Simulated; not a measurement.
# Al2P2, a composed functional: a self-consistent calculation at fixed positions

Program: an electronic-structure code (development build), plane waves with its own PAW datasets. The cell is a known structure type with other elements put in, at an estimated volume. It was generated, and needn't be a real material.

## Input

Lengths are in Å, energies in eV and positions fractional. Keys for the starting density, mixing and convergence are left out.

```yaml
crystal:
  lattice:
    - [1.894927, 3.282108, 0.0]
    - [-1.894927, 3.282108, 0.0]
    - [0.0, 0.0, 5.018697]
  atoms:
    - { symbol: Al, position: [0.0, 0.0, 0.0] }
    - { symbol: Al, position: [0.0, 0.0, 0.5] }
    - { symbol: P, position: [0.33333, 0.33334, 0.25] }
    - { symbol: P, position: [0.66666, 0.66667, 0.75] }
kpoints:
  mp_grid: { grid: [6, 6, 4], shift: [0.0, 0.0, 0.0] }
magnetization:
  spin_polarized: false
scf:
  occupations: { method: fermi_dirac }
  lower_state_search: "off"
hamiltonian:
  pseudopotentials: { kind: paw }
  xc: { exchange: r2scan, correlation: pbesol }
basis:
  ecutwfc: 500
```

## Result

- Free energy: -2609.4703 eV per cell, -652.3676 eV per atom (its zero depends on the PAW datasets)
- Energy extrapolated to zero smearing: -2609.4644 eV per cell
- Valence electrons: 16
- k-points at the start of the run: 21
- Spin: not polarised

Electrons near each atom are the smooth valence density's integral over a sphere (radii in Å: Al 1.40, P 1.39). The spheres may overlap, only waves up to 11 Å⁻¹ are summed, and the values aren't ionic charges.

| Atom | Electrons |
|---|---|
| Al 1 | 2.39 |
| Al 2 | 2.39 |
| P 3 | 4.80 |
| P 4 | 4.80 |

Long-wave Fourier components of the smooth valence density, as its integral over the cell times exp(-iG·r), in electrons:

| h k l | d, Å | Re | Im |
|---|---|---|---|
| 0 1 0 | 3.282 | -0.83 | 0.00 |
| 1 0 0 | 3.282 | -0.83 | 0.00 |
| 1 1 0 | 3.282 | -0.83 | 0.00 |
| 0 1 1 | 2.747 | -2.61 | 0.00 |
| 0 1 -1 | 2.747 | 2.61 | 0.00 |
| 1 0 1 | 2.747 | -2.61 | 0.00 |
| 1 0 -1 | 2.747 | 2.61 | 0.00 |
| 1 1 1 | 2.747 | 2.61 | 0.00 |
| 1 1 -1 | 2.747 | -2.61 | 0.00 |
| 0 0 2 | 2.509 | -2.02 | 0.00 |
| 0 1 2 | 1.994 | -0.13 | 0.00 |
| 0 1 -2 | 1.994 | -0.13 | 0.00 |
| 1 0 2 | 1.994 | -0.13 | 0.00 |
| 1 0 -2 | 1.994 | -0.13 | 0.00 |

This state isn't known to be the ground state.
